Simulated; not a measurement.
# Nb4O5FK, r2SCAN: a self-consistent calculation at fixed positions

Program: an electronic-structure code (development build), plane waves with its own PAW datasets. The cell is a slab in vacuum. It was generated, and needn't be a real material.

## Input

Lengths are in Å, energies in eV and positions fractional. Keys for the starting density, mixing and convergence are left out.

```yaml
crystal:
  lattice:
    - [4.231321, 0.0, 0.0]
    - [-0.158523, 4.400013, 0.0]
    - [0.0, 0.0, 23.35526896]
  atoms:
    - { symbol: Nb, position: [0.489065, 0.987888, 0.45131899] }
    - { symbol: Nb, position: [0.957843, 0.503633, 0.44892868] }
    - { symbol: O, position: [0.969803, 0.006407, 0.44922461] }
    - { symbol: Nb, position: [0.47902, 0.522726, 0.54102475] }
    - { symbol: Nb, position: [0.517956, 0.543747, 0.36424818] }
    - { symbol: F, position: [0.44865, 0.505397, 0.63605643] }
    - { symbol: O, position: [0.962511, 0.483783, 0.55081248] }
    - { symbol: O, position: [0.466994, 0.043232, 0.54800787] }
    - { symbol: O, position: [0.995365, 0.492325, 0.36394357] }
    - { symbol: O, position: [0.483621, 0.018002, 0.36445888] }
    - { symbol: K, position: [0.946725, 0.025955, 0.63442212] }
kpoints:
  mp_grid: { grid: [4, 4, 1], shift: [0.0, 0.5, 0.0] }
magnetization:
  spin_polarized: false
scf:
  occupations: { method: fermi_dirac }
  lower_state_search: "off"
hamiltonian:
  pseudopotentials: { kind: paw }
  xc: r2scan
efield:
  axis: 3
  dipole_correction: true
  amplitude: 0.017
basis:
  ecutwfc: 500
```

## Result

- Free energy: -23458.6850 eV per cell, -2132.6077 eV per atom (its zero depends on the PAW datasets)
- Energy extrapolated to zero smearing: -23458.6541 eV per cell
- Valence electrons: 98
- k-points at the start of the run: 8
- Spin: not polarised

Electrons near each atom are the smooth valence density's integral over a sphere (radii in Å: Nb 1.40, O 0.95, F 0.96, K 1.40). The spheres may overlap, only waves up to 11 Å⁻¹ are summed, and the values aren't ionic charges.

| Atom | Electrons |
|---|---|
| Nb 1 | 11.57 |
| Nb 2 | 11.52 |
| O 3 | 5.78 |
| Nb 4 | 11.23 |
| Nb 5 | 11.36 |
| F 6 | 6.70 |
| O 7 | 5.67 |
| O 8 | 5.66 |
| O 9 | 5.76 |
| O 10 | 5.71 |
| K 11 | 7.80 |

Long-wave Fourier components of the smooth valence density, as the integral over the cell of the density times exp(-iG·r), in electrons:

| h k l | d, Å | Re | Im |
|---|---|---|---|
| 0 0 1 | 23.355 | -80.7 | -9.64 |
| 0 0 2 | 11.678 | 39.9 | 13.6 |
| 0 0 3 | 7.785 | -0.55 | -10.5 |
| 0 0 4 | 5.839 | -17.4 | 3.68 |
| 0 0 5 | 4.671 | 12.0 | 1.67 |
| 0 1 0 | 4.400 | -12.9 | 0.84 |
| 0 1 1 | 4.324 | 12.0 | 2.00 |
| 0 1 -1 | 4.324 | 7.35 | -3.18 |
| 1 0 0 | 4.229 | -13.1 | 2.42 |
| 1 0 1 | 4.161 | 11.5 | 0.68 |
| 1 0 -1 | 4.161 | 8.46 | -4.85 |
| 0 1 2 | 4.117 | -5.52 | -1.10 |
| 0 1 -2 | 4.117 | 1.06 | 1.17 |
| 1 0 2 | 3.976 | -5.47 | -0.24 |

This state isn't known to be the ground state.
